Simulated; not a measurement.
# Cu4O8H4, PBE +U: a self-consistent calculation at fixed positions

Program: an electronic-structure code (development build), plane waves with its own PAW datasets. The cell is a known structure type with other elements put in, at an estimated volume. It was generated, and needn't be a real material.

## Input

Lengths are in Å, energies in eV and positions fractional. Keys for the starting density, mixing and convergence are left out.

```yaml
crystal:
  lattice:
    - [-3.96776884, 6.41302294, 1.56865317]
    - [0.0, 0.0, 3.13730635]
    - [-3.96776884, -6.41302294, -1.56865317]
  atoms:
    - { symbol: Cu, position: [0.053, 0.322, 0.697], spin: 1.0 }
    - { symbol: Cu, position: [0.553, 0.322, 0.197], spin: -1.0 }
    - { symbol: Cu, position: [0.447, 0.678, 0.803], spin: 1.0 }
    - { symbol: Cu, position: [0.947, 0.678, 0.303], spin: -1.0 }
    - { symbol: O, position: [0.157, 0.718, 0.593] }
    - { symbol: O, position: [0.657, 0.718, 0.093] }
    - { symbol: O, position: [0.343, 0.282, 0.907] }
    - { symbol: O, position: [0.843, 0.282, 0.407] }
    - { symbol: O, position: [0.45, 0.925, 0.3] }
    - { symbol: O, position: [0.95, 0.925, 0.8] }
    - { symbol: O, position: [0.05, 0.075, 0.2] }
    - { symbol: O, position: [0.55, 0.075, 0.7] }
    - { symbol: H, position: [0.0, 0.0, 0.0] }
    - { symbol: H, position: [0.5, 0.0, 0.5] }
    - { symbol: H, position: [0.25, 0.0, 0.25] }
    - { symbol: H, position: [0.75, 0.0, 0.75] }
kpoints:
  mp_grid: { grid: [3, 6, 3], shift: [0.5, 0.5, 0.5] }
magnetization:
  spin_polarized: true
scf:
  occupations: { method: gaussian, width: 0.0359 }
hamiltonian:
  pseudopotentials: { kind: paw }
  xc: pbe
  hubbard: { projectors: atomic, sites: [{ species: Cu, l: d, u_eff: 2.47 }] }
basis:
  ecutwfc: 420
```

## Result

- Free energy: -31088.4127 eV per cell, -1943.0258 eV per atom (its zero depends on the PAW datasets)
- Energy extrapolated to zero smearing: -31088.4127 eV per cell
- Valence electrons: 128
- k-points at the start of the run: 27
- Spin: collinear
- Total spin moment of the cell: about 0.0 μB

Electrons near each atom are the smooth valence density's integral over a sphere (radii in Å: Cu 1.40, O 0.95, H 0.66). The spheres may overlap, only waves up to 11 Å⁻¹ are summed, and the values aren't ionic charges. The spin moments are the program's own, from other spheres that don't overlap.

| Atom | Electrons | Spin moment, μB |
|---|---|---|
| Cu 1 | 18.81 | 0.65 |
| Cu 2 | 18.81 | -0.65 |
| Cu 3 | 18.81 | 0.65 |
| Cu 4 | 18.81 | -0.65 |
| O 5 | 5.53 | 0.42 |
| O 6 | 5.53 | -0.42 |
| O 7 | 5.53 | 0.42 |
| O 8 | 5.53 | -0.42 |
| O 9 | 5.60 | -0.17 |
| O 10 | 5.60 | 0.17 |
| O 11 | 5.60 | -0.17 |
| O 12 | 5.60 | 0.17 |
| H 13 | 0.58 | 0.00 |
| H 14 | 0.58 | 0.00 |
| H 15 | 0.58 | 0.00 |
| H 16 | 0.58 | 0.00 |

Long-wave Fourier components of the smooth valence density, as its integral over the cell times exp(-iG·r), in electrons:

| h k l | d, Å | Re | Im |
|---|---|---|---|
| 1 0 -1 | 6.413 | -47.6 | 0.00 |
| 2 0 0 | 3.374 | 55.4 | 0.00 |
| 0 0 2 | 3.374 | -55.4 | 0.00 |
| 2 0 -2 | 3.207 | -4.89 | 0.00 |
| 0 1 0 | 3.047 | -10.8 | 0.00 |
| 1 1 -1 | 3.047 | -10.8 | 0.00 |
| 1 -1 -1 | 2.529 | 64.6 | 0.00 |
| 2 1 -2 | 2.529 | 64.6 | 0.00 |
| 3 0 -1 | 2.494 | -25.5 | 0.00 |
| 1 0 -3 | 2.494 | 25.4 | 0.00 |
| 1 -1 1 | 2.417 | -25.2 | 0.00 |
| 2 1 0 | 2.417 | -25.2 | 0.00 |
| 0 1 -2 | 2.417 | 25.2 | 0.00 |
| 1 1 1 | 2.417 | 25.2 | 0.00 |

This state isn't known to be the ground state.
